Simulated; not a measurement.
# SmCu4, r2SCAN: a self-consistent calculation at fixed positions

Program: an electronic-structure code (development build), plane waves with its own PAW datasets. The cell is a crystal's, with a point defect. It was generated, and needn't be a real material.

## Input

Lengths are in Å, energies in eV and positions fractional. Keys for the starting density, mixing and convergence are left out.

```yaml
crystal:
  lattice:
    - [2.47142, 4.276927, 0.001475]
    - [-2.449039, 4.264005, -0.008062]
    - [0.007704, -0.003073, 3.938277]
  atoms:
    - { symbol: Sm, position: [0.000265, 0.990312, 0.015327] }
    - { symbol: Cu, position: [0.341029, 0.334231, 0.982444] }
    - { symbol: Cu, position: [0.654639, 0.702838, 0.016346] }
    - { symbol: Cu, position: [0.512734, 0.486171, 0.48349] }
    - { symbol: Cu, position: [0.498133, 0.006968, 0.514384] }
kpoints:
  mp_grid: { grid: [4, 4, 5], shift: [0.0, 0.0, 0.0] }
magnetization:
  spin_polarized: false
scf:
  occupations: { method: tetrahedron }
hamiltonian:
  pseudopotentials: { kind: paw }
  xc: r2scan
basis:
  ecutwfc: 500
```

## Result

- Free energy: -34777.4317 eV per cell, -6955.4863 eV per atom (its zero depends on the PAW datasets)
- Valence electrons: 92
- k-points at the start of the run: 42
- Spin: not polarised

Electrons near each atom are the smooth valence density's integral over a sphere (radii in Å: Sm 1.40, Cu 1.40). The spheres may overlap, only waves up to 11 Å⁻¹ are summed, and the values aren't ionic charges.

| Atom | Electrons |
|---|---|
| Sm 1 | 13.79 |
| Cu 2 | 18.82 |
| Cu 3 | 18.79 |
| Cu 4 | 18.77 |
| Cu 5 | 18.88 |

Long-wave Fourier components of the smooth valence density, as the integral over the cell of the density times exp(-iG·r), in electrons:

| h k l | d, Å | Re | Im |
|---|---|---|---|
| 1 0 0 | 4.273 | -39.9 | 0.87 |
| 1 1 0 | 4.270 | -6.51 | 3.17 |
| 0 1 0 | 4.254 | -1.84 | 0.07 |
| 0 0 1 | 3.938 | 10.8 | -1.14 |
| 1 0 1 | 2.900 | 23.8 | -1.84 |
| 1 1 -1 | 2.897 | -4.38 | 4.91 |
| 0 1 -1 | 2.896 | -5.72 | 2.11 |
| 1 1 1 | 2.893 | -9.48 | -1.88 |
| 1 0 -1 | 2.892 | 18.4 | -0.55 |
| 0 1 1 | 2.884 | -0.24 | 5.31 |
| 2 1 0 | 2.470 | 33.1 | -1.27 |
| 1 -1 0 | 2.460 | 32.3 | 0.03 |
| 1 2 0 | 2.459 | 6.10 | -5.05 |
| 2 0 0 | 2.137 | 20.2 | -1.89 |

This state isn't known to be the ground state. Spin polarisation was switched off, and a magnetic state may lie much lower.
